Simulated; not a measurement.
# Ca2P2Cu2, LC-ωPBE: a self-consistent calculation at fixed positions

Program: an electronic-structure code (development build), plane waves with its own PAW datasets. The cell is a known structure type with other elements put in, at an estimated volume. It was generated, and needn't be a real material.

## Input

Lengths are in Å, energies in eV and positions fractional. Keys for the starting density, mixing and convergence are left out.

```yaml
crystal:
  lattice:
    - [4.257341, 0.0, 0.0]
    - [-2.12867, 3.686966, 0.0]
    - [0.0, 0.0, 7.791575]
  atoms:
    - { symbol: Ca, position: [0.0, 0.0, 0.0] }
    - { symbol: Ca, position: [0.0, 0.0, 0.5] }
    - { symbol: P, position: [0.3333, 0.6667, 0.75] }
    - { symbol: P, position: [0.6666, 0.3333, 0.25] }
    - { symbol: Cu, position: [0.3333, 0.6667, 0.25] }
    - { symbol: Cu, position: [0.6666, 0.3333, 0.75] }
kpoints:
  mp_grid: { grid: [3, 3, 1], shift: [0, 0, 0] }
magnetization:
  spin_polarized: false
scf:
  occupations: { method: cold, width: 0.0109 }
hamiltonian:
  pseudopotentials: { kind: paw }
  xc: lc_wpbe
basis:
  ecutwfc: 420
```

## Result

The hybrid ran on the mesh above. Its free energy and density were then corrected to a 5×5×3 mesh, by adding the change that a PBE run showed between the two meshes.

- Free energy: -18408.2705 eV per cell, -3068.0451 eV per atom (its zero depends on the PAW datasets)
- Valence electrons: 68
- k-points at the start of the run: 4
- Spin: not polarised

Electrons near each atom are the smooth valence density's integral over a sphere (radii in Å: Ca 1.40, P 1.39, Cu 1.40). The spheres may overlap, only waves up to 11 Å⁻¹ are summed, and the values aren't ionic charges.

| Atom | Electrons |
|---|---|
| Ca 1 | 8.35 |
| Ca 2 | 8.35 |
| P 3 | 4.58 |
| P 4 | 4.58 |
| Cu 5 | 18.51 |
| Cu 6 | 18.51 |

Long-wave Fourier components of the smooth valence density, as its integral over the cell times exp(-iG·r), in electrons:

| h k l | d, Å | Re | Im |
|---|---|---|---|
| 0 0 2 | 3.896 | -24.4 | 0.00 |
| 0 1 0 | 3.687 | -5.55 | 0.00 |
| 1 0 0 | 3.687 | -5.56 | -0.01 |
| 1 -1 0 | 3.687 | -5.56 | -0.01 |
| 0 1 1 | 3.333 | 22.5 | 0.00 |
| 0 1 -1 | 3.333 | -22.5 | 0.00 |
| 1 0 1 | 3.333 | -22.5 | -0.01 |
| 1 0 -1 | 3.333 | 22.5 | 0.01 |
| 1 -1 1 | 3.333 | 22.5 | 0.01 |
| 1 -1 -1 | 3.333 | -22.5 | -0.01 |
| 0 1 2 | 2.678 | 25.1 | 0.00 |
| 0 1 -2 | 2.678 | 25.1 | 0.00 |
| 1 0 2 | 2.678 | 25.2 | 0.00 |
| 1 0 -2 | 2.678 | 25.2 | 0.00 |

This state isn't known to be the ground state.
